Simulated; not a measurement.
# Co2F4, r2SCAN: a self-consistent calculation at fixed positions

Program: an electronic-structure code (development build), plane waves with its own PAW datasets. The cell is a known structure type with other elements put in, at an estimated volume. It was generated, and needn't be a real material.

## Input

Lengths are in Å, energies in eV and positions fractional. Keys for the starting density, mixing and convergence are left out.

```yaml
crystal:
  lattice:
    - [4.89918098, 0.0, 0.0]
    - [0.0, 4.89918098, 0.0]
    - [0.0, 0.0, 3.22048483]
  atoms:
    - { symbol: Co, position: [0.0, 0.0, 0.0], spin: 3.0 }
    - { symbol: Co, position: [0.5, 0.5, 0.5], spin: -3.0 }
    - { symbol: F, position: [0.304, 0.304, 0.0] }
    - { symbol: F, position: [0.696, 0.696, 0.0] }
    - { symbol: F, position: [0.804, 0.196, 0.5] }
    - { symbol: F, position: [0.196, 0.804, 0.5] }
kpoints:
  mp_grid: { grid: [4, 4, 6], shift: [0.5, 0.5, 0.5] }
magnetization:
  spin_polarized: true
scf:
  occupations: { method: fermi_dirac, width: 0.0496 }
hamiltonian:
  pseudopotentials: { kind: paw }
  xc: r2scan
basis:
  ecutwfc: 500
```

## Result

- Free energy: -13503.7242 eV per cell, -2250.6207 eV per atom (its zero depends on the PAW datasets)
- Energy extrapolated to zero smearing: -13503.7242 eV per cell
- Valence electrons: 62
- k-points at the start of the run: 18
- Spin: collinear
- Total spin moment of the cell: about 0.0 μB

Electrons near each atom are the smooth valence density's integral over a sphere (radii in Å: Co 1.39, F 0.96). The spheres may overlap, only waves up to 11 Å⁻¹ are summed, and the values aren't ionic charges. The spin moments are the program's own, from other spheres that don't overlap.

| Atom | Electrons | Spin moment, μB |
|---|---|---|
| Co 1 | 16.06 | 2.65 |
| Co 2 | 16.06 | -2.65 |
| F 3 | 6.75 | -0.03 |
| F 4 | 6.75 | -0.03 |
| F 5 | 6.75 | 0.03 |
| F 6 | 6.75 | 0.03 |

Long-wave Fourier components of the smooth valence density, as its integral over the cell times exp(-iG·r), in electrons:

| h k l | d, Å | Re | Im |
|---|---|---|---|
| 1 1 0 | 3.464 | 28.9 | 0.00 |
| 1 -1 0 | 3.464 | 28.9 | 0.00 |
| 0 1 1 | 2.691 | 16.5 | 0.00 |
| 0 1 -1 | 2.691 | 16.5 | 0.00 |
| 1 0 1 | 2.691 | 16.5 | 0.00 |
| 1 0 -1 | 2.691 | 16.5 | 0.00 |
| 0 2 0 | 2.450 | 7.29 | 0.00 |
| 2 0 0 | 2.450 | 7.29 | 0.00 |
| 1 1 1 | 2.359 | -16.6 | 0.00 |
| 1 1 -1 | 2.359 | -16.6 | 0.00 |
| 1 -1 1 | 2.359 | 16.6 | 0.00 |
| 1 -1 -1 | 2.359 | 16.6 | 0.00 |
| 1 2 0 | 2.191 | 10.4 | 0.00 |
| 1 -2 0 | 2.191 | -10.4 | 0.00 |

This state isn't known to be the ground state.
